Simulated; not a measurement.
# Si4N6Na2, PBE: a self-consistent calculation at fixed positions

Program: an electronic-structure code (development build), plane waves with its own PAW datasets. The cell matches entry 4030500 of the Crystallography Open Database, at 0.980 times its volume per atom.

## Input

Lengths are in Å, energies in eV and positions fractional. Keys for the starting density, mixing and convergence are left out.

```yaml
crystal:
  lattice:
    - [4.702937, 2.732949, 0.0]
    - [4.702937, -2.732949, 0.0]
    - [0.0, 0.0, -4.845992]
  atoms:
    - { symbol: Si, position: [0.019, 0.323, 0.0] }
    - { symbol: Si, position: [0.981, 0.677, 0.5] }
    - { symbol: Si, position: [0.677, 0.981, 0.0] }
    - { symbol: Si, position: [0.323, 0.019, 0.5] }
    - { symbol: "N", position: [0.077, 0.373, 0.627] }
    - { symbol: "N", position: [0.923, 0.627, 0.127] }
    - { symbol: "N", position: [0.627, 0.923, 0.627] }
    - { symbol: "N", position: [0.373, 0.077, 0.127] }
    - { symbol: "N", position: [0.195, 0.805, 0.524] }
    - { symbol: "N", position: [0.805, 0.195, 0.024] }
    - { symbol: Na, position: [0.343, 0.657, 0.025] }
    - { symbol: Na, position: [0.657, 0.343, 0.525] }
kpoints:
  mp_grid: { grid: [4, 4, 4], shift: [0.0, 0.0, 0.0] }
magnetization:
  spin_polarized: false
scf:
  occupations: { method: fermi_dirac }
  lower_state_search: "off"
hamiltonian:
  pseudopotentials: { kind: paw }
  xc: pbe
basis:
  ecutwfc: 420
```

## Result

- Free energy: -7829.8791 eV per cell, -652.4899 eV per atom (its zero depends on the PAW datasets)
- Energy extrapolated to zero smearing: -7829.8791 eV per cell
- Valence electrons: 64
- k-points at the start of the run: 21
- Spin: not polarised

Electrons near each atom are the smooth valence density's integral over a sphere (radii in Å: Si 1.40, N 1.02, Na 1.40). The spheres may overlap, only waves up to 11 Å⁻¹ are summed, and the values aren't ionic charges.

| Atom | Electrons |
|---|---|
| Si 1 | 5.98 |
| Si 2 | 5.98 |
| Si 3 | 5.98 |
| Si 4 | 5.98 |
| N 5 | 5.35 |
| N 6 | 5.35 |
| N 7 | 5.35 |
| N 8 | 5.35 |
| N 9 | 5.31 |
| N 10 | 5.31 |
| Na 11 | 8.47 |
| Na 12 | 8.47 |

Long-wave Fourier components of the smooth valence density, as its integral over the cell times exp(-iG·r), in electrons:

| h k l | d, Å | Re | Im |
|---|---|---|---|
| 0 1 0 | 4.726 | -1.36 | 0.00 |
| 1 0 0 | 4.726 | -1.36 | 0.00 |
| 1 1 0 | 4.703 | 2.79 | 0.00 |
| 0 1 1 | 3.383 | 2.13 | 3.58 |
| 0 1 -1 | 3.383 | -2.13 | 3.58 |
| 1 0 1 | 3.383 | -2.13 | -3.58 |
| 1 0 -1 | 3.383 | 2.13 | -3.58 |
| 1 -1 0 | 2.733 | -15.1 | 0.00 |
| 1 2 0 | 2.720 | -9.81 | 0.00 |
| 2 1 0 | 2.720 | -9.81 | 0.00 |
| 0 0 2 | 2.423 | 18.7 | -17.2 |
| 1 -1 1 | 2.381 | -5.65 | 8.32 |
| 1 -1 -1 | 2.381 | 5.65 | 8.32 |
| 1 2 1 | 2.372 | -2.17 | 2.91 |

This state isn't known to be the ground state.
